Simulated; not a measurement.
# CeGe4Ir, PBE: a self-consistent calculation at fixed positions

Program: an electronic-structure code (development build), plane waves with its own PAW datasets. The cell is a crystal's, with a point defect. It was generated, and needn't be a real material.

## Input

Lengths are in Å, energies in eV and positions fractional. Keys for the starting density, mixing and convergence are left out.

```yaml
crystal:
  lattice:
    - [4.255971, 0.002146, -0.080913]
    - [0.002146, 4.336947, -0.004496]
    - [-0.12642, -0.007025, 6.666785]
  atoms:
    - { symbol: Ce, position: [0.98699, 0.978145, 0.005853] }
    - { symbol: Ge, position: [6.2e-05, 0.528254, 0.298298] }
    - { symbol: Ge, position: [0.01551, 0.50684, 0.700348] }
    - { symbol: Ge, position: [0.511791, 0.009595, 0.672793] }
    - { symbol: Ge, position: [0.518826, 0.51484, 0.984238] }
    - { symbol: Ir, position: [0.996443, 0.995048, 0.502671] }
kpoints:
  mp_grid: { grid: [4, 4, 3], shift: [0.0, 0.5, 0.5] }
magnetization:
  spin_polarized: false
scf:
  occupations: { method: fermi_dirac }
  lower_state_search: "off"
hamiltonian:
  pseudopotentials: { kind: paw }
  xc: pbe
basis:
  ecutwfc: 420
```

## Result

- Free energy: -35692.7271 eV per cell, -5948.7878 eV per atom (its zero depends on the PAW datasets)
- Energy extrapolated to zero smearing: -35692.6499 eV per cell
- Valence electrons: 85
- k-points at the start of the run: 24
- Spin: not polarised

Electrons near each atom are the smooth valence density's integral over a sphere (radii in Å: Ce 1.40, Ge 1.40, Ir 1.40). The spheres may overlap, only waves up to 11 Å⁻¹ are summed, and the values aren't ionic charges.

| Atom | Electrons |
|---|---|
| Ce 1 | 9.51 |
| Ge 2 | 13.06 |
| Ge 3 | 13.12 |
| Ge 4 | 13.11 |
| Ge 5 | 12.93 |
| Ir 6 | 16.24 |

Long-wave Fourier components of the smooth valence density, as its integral over the cell times exp(-iG·r), in electrons:

| h k l | d, Å | Re | Im |
|---|---|---|---|
| 0 0 1 | 6.663 | -6.43 | 12.4 |
| 0 1 0 | 4.337 | -2.32 | 4.35 |
| 1 0 0 | 4.254 | 20.1 | 1.99 |
| 1 0 -1 | 3.649 | -17.9 | 12.0 |
| 0 1 -1 | 3.638 | -16.8 | -7.13 |
| 0 1 1 | 3.631 | -13.1 | 9.30 |
| 1 0 1 | 3.525 | -17.3 | -8.91 |
| 0 0 2 | 3.332 | 3.90 | -7.15 |
| 1 1 0 | 3.038 | -4.77 | 3.97 |
| 1 -1 0 | 3.035 | -4.59 | -1.66 |
| 1 1 -1 | 2.795 | 14.0 | 4.22 |
| 1 -1 -1 | 2.789 | 15.9 | 7.25 |
| 1 -1 1 | 2.736 | 11.5 | -7.31 |
| 1 1 1 | 2.735 | 12.7 | -10.1 |

This state isn't known to be the ground state.
